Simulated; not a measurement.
# Cd2V6, PBE: a self-consistent calculation at fixed positions

Program: an electronic-structure code (development build), plane waves with its own PAW datasets. The cell is strained, with displaced atoms. It was generated, and needn't be a real material.

## Input

Lengths are in Å, energies in eV and positions fractional. Keys for the starting density, mixing and convergence are left out.

```yaml
crystal:
  lattice:
    - [4.960858, 0.083806, -5.035104]
    - [0.066257, 4.8509, -0.017549]
    - [4.936327, 0.048707, 5.010573]
  atoms:
    - { symbol: Cd, position: [0.991712, 0.001186, 0.003371] }
    - { symbol: Cd, position: [0.496272, 0.005576, 0.501977] }
    - { symbol: V, position: [0.998687, 0.997612, 0.517655] }
    - { symbol: V, position: [0.497445, 0.017829, 0.002916] }
    - { symbol: V, position: [0.250296, 0.512756, 0.760885] }
    - { symbol: V, position: [0.754886, 0.481764, 0.256197] }
    - { symbol: V, position: [0.257074, 0.511372, 0.244188] }
    - { symbol: V, position: [0.737594, 0.500937, 0.747227] }
kpoints:
  mp_grid: { grid: [3, 4, 3], shift: [0.5, 0.5, 0.5] }
magnetization:
  spin_polarized: false
scf:
  occupations: { method: fermi_dirac }
  lower_state_search: "off"
hamiltonian:
  pseudopotentials: { kind: paw }
  xc: pbe
basis:
  ecutwfc: 420
```

## Result

- Free energy: -33965.4691 eV per cell, -4245.6836 eV per atom (its zero depends on the PAW datasets)
- Energy extrapolated to zero smearing: -33965.0159 eV per cell
- Valence electrons: 118
- k-points at the start of the run: 18
- Spin: not polarised

Electrons near each atom are the smooth valence density's integral over a sphere (radii in Å: Cd 1.40, V 1.40). The spheres may overlap, only waves up to 11 Å⁻¹ are summed, and the values aren't ionic charges.

| Atom | Electrons |
|---|---|
| Cd 1 | 18.54 |
| Cd 2 | 18.54 |
| V 3 | 11.41 |
| V 4 | 11.42 |
| V 5 | 11.41 |
| V 6 | 11.41 |
| V 7 | 11.41 |
| V 8 | 11.41 |

Long-wave Fourier components of the smooth valence density, as its integral over the cell times exp(-iG·r), in electrons:

| h k l | d, Å | Re | Im |
|---|---|---|---|
| 1 0 0 | 7.066 | -1.13 | 0.41 |
| 0 0 1 | 7.032 | 0.65 | 0.92 |
| 1 0 -1 | 5.023 | 12.6 | -0.85 |
| 1 0 1 | 4.947 | 12.6 | -0.63 |
| 0 1 0 | 4.849 | 12.5 | -1.31 |
| 1 1 0 | 4.044 | 3.55 | 2.04 |
| 0 1 1 | 4.019 | -1.79 | 0.02 |
| 0 1 -1 | 3.966 | 0.83 | -1.41 |
| 1 -1 0 | 3.954 | -1.56 | -1.20 |
| 2 0 0 | 3.533 | 11.5 | 2.70 |
| 0 0 2 | 3.516 | 11.4 | -2.40 |
| 1 1 1 | 3.511 | 11.6 | 2.91 |
| 1 1 -1 | 3.501 | 11.6 | 2.38 |
| 1 -1 -1 | 3.477 | 11.3 | -0.19 |

This state isn't known to be the ground state.
